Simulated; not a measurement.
# SnCl6K2, BLYP with spin-orbit coupling: a self-consistent calculation at fixed positions

Program: an electronic-structure code (development build), plane waves with its own PAW datasets. The cell is a known structure type with other elements put in, at an estimated volume. It was generated, and needn't be a real material.

## Input

Lengths are in Å, energies in eV and positions fractional. Keys for the starting density, mixing and convergence are left out.

```yaml
crystal:
  lattice:
    - [0.0, 4.976705, 4.976705]
    - [4.976705, 0.0, 4.976705]
    - [4.976705, 4.976705, 0.0]
  atoms:
    - { symbol: Sn, position: [0.0, 0.0, 0.0] }
    - { symbol: Cl, position: [0.765, 0.235, 0.235] }
    - { symbol: Cl, position: [0.235, 0.765, 0.235] }
    - { symbol: Cl, position: [0.235, 0.765, 0.765] }
    - { symbol: Cl, position: [0.765, 0.235, 0.765] }
    - { symbol: Cl, position: [0.235, 0.235, 0.765] }
    - { symbol: Cl, position: [0.765, 0.765, 0.235] }
    - { symbol: K, position: [0.25, 0.25, 0.25] }
    - { symbol: K, position: [0.75, 0.75, 0.75] }
kpoints:
  mp_grid: { grid: [3, 3, 3], shift: [0.0, 0.0, 0.0] }
magnetization:
  noncollinear: true
  spin_orbit: true
scf:
  occupations: { method: fermi_dirac }
hamiltonian:
  pseudopotentials: { kind: paw_fr }
  xc: blyp
basis:
  ecutwfc: 420
```

## Result

- Free energy: -15649.4891 eV per cell, -1738.8321 eV per atom (its zero depends on the PAW datasets)
- Energy extrapolated to zero smearing: -15649.4891 eV per cell
- Valence electrons: 74
- k-points at the start of the run: 4
- Spin: spinor wavefunctions, with every site's spin moment under 0.01 μB

Electrons near each atom are the smooth valence density's integral over a sphere (radii in Å: Sn 1.40, Cl 1.28, K 1.40). The spheres may overlap, only waves up to 11 Å⁻¹ are summed, and the values aren't ionic charges.

| Atom | Electrons |
|---|---|
| Sn 1 | 12.66 |
| Cl 2 | 6.29 |
| Cl 3 | 6.29 |
| Cl 4 | 6.29 |
| Cl 5 | 6.29 |
| Cl 6 | 6.29 |
| Cl 7 | 6.29 |
| K 8 | 7.78 |
| K 9 | 7.78 |

Long-wave Fourier components of the smooth valence density, as its integral over the cell times exp(-iG·r), in electrons:

| h k l | d, Å | Re | Im |
|---|---|---|---|
| 0 0 1 | 5.747 | 14.8 | 0.00 |
| 0 1 0 | 5.747 | 14.8 | 0.00 |
| 1 0 0 | 5.747 | 14.8 | 0.00 |
| 1 1 1 | 5.747 | 14.8 | 0.00 |
| 0 1 1 | 4.977 | 8.32 | 0.00 |
| 1 0 1 | 4.977 | 8.32 | 0.00 |
| 1 1 0 | 4.977 | 8.32 | 0.00 |
| 0 1 -1 | 3.519 | 12.1 | 0.00 |
| 1 0 -1 | 3.519 | 12.1 | 0.00 |
| 1 1 2 | 3.519 | 12.1 | 0.00 |
| 1 2 1 | 3.519 | 12.1 | 0.00 |
| 1 -1 0 | 3.519 | 12.1 | 0.00 |
| 2 1 1 | 3.519 | 12.1 | 0.00 |
| 0 1 2 | 3.001 | 7.41 | 0.00 |

This state isn't known to be the ground state.
